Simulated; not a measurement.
# Cd2C2O6, BLYP: a self-consistent calculation at fixed positions

Program: an electronic-structure code (development build), plane waves with its own PAW datasets. The cell is disordered. It was generated, and needn't be a real material.

## Input

Lengths are in Å, energies in eV and positions fractional. Keys for the starting density, mixing and convergence are left out.

```yaml
crystal:
  lattice:
    - [5.306718, 0.205551, 1.129875]
    - [-0.154875, 3.773948, -3.782603]
    - [0.177003, 1.633383, 4.129114]
  atoms:
    - { symbol: Cd, position: [0.647586, 0.88211, 0.496113] }
    - { symbol: Cd, position: [0.806568, 0.496159, 0.743536] }
    - { symbol: C, position: [0.510107, 0.372471, 0.194899] }
    - { symbol: C, position: [0.802254, 0.135682, 0.101409] }
    - { symbol: O, position: [0.307501, 0.860609, 0.000772] }
    - { symbol: O, position: [0.037444, 0.622881, 0.225711] }
    - { symbol: O, position: [0.342682, 0.485238, 0.922586] }
    - { symbol: O, position: [0.223685, 0.338838, 0.520115] }
    - { symbol: O, position: [0.174844, 0.198183, 0.068262] }
    - { symbol: O, position: [0.210449, 0.010588, 0.590307] }
kpoints:
  mp_grid: { grid: [4, 4, 5], shift: [0.0, 0.0, 0.5] }
magnetization:
  spin_polarized: false
scf:
  occupations: { method: fermi_dirac }
  lower_state_search: "off"
hamiltonian:
  pseudopotentials: { kind: paw }
  xc: blyp
basis:
  ecutwfc: 420
```

## Result

- Free energy: -20428.1652 eV per cell, -2042.8165 eV per atom (its zero depends on the PAW datasets)
- Energy extrapolated to zero smearing: -20428.0652 eV per cell
- Valence electrons: 84
- k-points at the start of the run: 42
- Spin: not polarised

Electrons near each atom are the smooth valence density's integral over a sphere (radii in Å: Cd 1.40, C 1.06, O 0.95). The spheres may overlap, only waves up to 11 Å⁻¹ are summed, and the values aren't ionic charges.

| Atom | Electrons |
|---|---|
| Cd 1 | 18.57 |
| Cd 2 | 18.56 |
| C 3 | 3.20 |
| C 4 | 3.15 |
| O 5 | 5.27 |
| O 6 | 5.32 |
| O 7 | 5.34 |
| O 8 | 5.34 |
| O 9 | 5.31 |
| O 10 | 5.25 |

Long-wave Fourier components of the smooth valence density, as its integral over the cell times exp(-iG·r), in electrons:

| h k l | d, Å | Re | Im |
|---|---|---|---|
| 1 0 0 | 5.254 | -1.42 | 7.08 |
| 0 1 0 | 4.893 | -5.91 | 3.94 |
| 0 0 1 | 3.987 | -7.60 | 9.46 |
| 0 1 -1 | 3.896 | -11.8 | 3.46 |
| 1 -1 0 | 3.687 | 0.19 | 0.23 |
| 1 -1 1 | 3.580 | 7.00 | -11.9 |
| 1 0 1 | 3.547 | -4.49 | -12.4 |
| 1 1 0 | 3.483 | -19.5 | -10.6 |
| 1 0 -1 | 2.901 | 13.6 | -13.3 |
| 1 1 -1 | 2.815 | 2.30 | 0.63 |
| 0 1 1 | 2.640 | -8.99 | -16.2 |
| 2 0 0 | 2.627 | -22.5 | -4.80 |
| 0 2 -1 | 2.562 | 1.59 | -30.6 |
| 1 -2 1 | 2.499 | -13.4 | 1.11 |

This state isn't known to be the ground state.
